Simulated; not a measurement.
# NiF3, a composed functional: a self-consistent calculation at fixed positions

Program: an electronic-structure code (development build), plane waves with its own PAW datasets. The cell is a crystal's, with a point defect. It was generated, and needn't be a real material.

## Input

Lengths are in Å, energies in eV and positions fractional. Keys for the starting density, mixing and convergence are left out.

```yaml
crystal:
  lattice:
    - [3.981867, -9.4e-05, 0.014965]
    - [-9.4e-05, 3.993154, -0.001926]
    - [0.014965, -0.001926, 3.986133]
  atoms:
    - { symbol: Ni, position: [0.503767, 0.518813, 0.499109], spin: 2.0 }
    - { symbol: F, position: [0.505109, 0.520739, 0.997924], spin: 0.0 }
    - { symbol: F, position: [0.023217, 0.510246, 0.506323], spin: 0.0 }
    - { symbol: F, position: [0.493519, 0.994252, 0.507917], spin: 0.0 }
kpoints:
  mp_grid: { grid: [5, 5, 5], shift: [0, 0, 0] }
magnetization:
  spin_polarized: true
scf:
  occupations: { method: fermi_dirac }
hamiltonian:
  pseudopotentials: { kind: paw }
  xc: { preset: r2scan0, exx: 0.329 }
basis:
  ecutwfc: 500
```

## Result

- Free energy: -8268.4799 eV per cell, -2067.1200 eV per atom (its zero depends on the PAW datasets)
- Energy extrapolated to zero smearing: -8268.4799 eV per cell
- Valence electrons: 39
- k-points at the start of the run: 63
- Spin: collinear
- Total spin moment of the cell: about 3.0 μB

Electrons near each atom are the smooth valence density's integral over a sphere (radii in Å: Ni 1.38, F 0.96). The spheres may overlap, only waves up to 11 Å⁻¹ are summed, and the values aren't ionic charges. The spin moments are the program's own, from other spheres that don't overlap.

| Atom | Electrons | Spin moment, μB |
|---|---|---|
| Ni 1 | 17.14 | 2.46 |
| F 2 | 6.75 | 0.15 |
| F 3 | 6.75 | 0.16 |
| F 4 | 6.75 | 0.16 |

Long-wave Fourier components of the smooth valence density, as its integral over the cell times exp(-iG·r), in electrons:

| h k l | d, Å | Re | Im |
|---|---|---|---|
| 0 1 0 | 3.993 | -20.4 | 3.16 |
| 0 0 1 | 3.986 | -20.6 | 0.56 |
| 1 0 0 | 3.982 | -20.6 | -0.64 |
| 1 0 1 | 2.828 | 7.43 | 0.83 |
| 0 1 -1 | 2.822 | 7.32 | -1.42 |
| 0 1 1 | 2.820 | 7.22 | -1.30 |
| 1 -1 0 | 2.820 | 7.28 | 2.17 |
| 1 1 0 | 2.820 | 7.24 | -1.95 |
| 1 0 -1 | 2.807 | 7.29 | 0.93 |
| 1 -1 1 | 2.308 | 2.39 | -1.43 |
| 1 1 1 | 2.307 | 2.33 | -0.15 |
| 1 1 -1 | 2.297 | 2.35 | 0.67 |
| 1 -1 -1 | 2.295 | 2.42 | -0.61 |
| 0 2 0 | 1.997 | 21.9 | -3.66 |

This state isn't known to be the ground state.
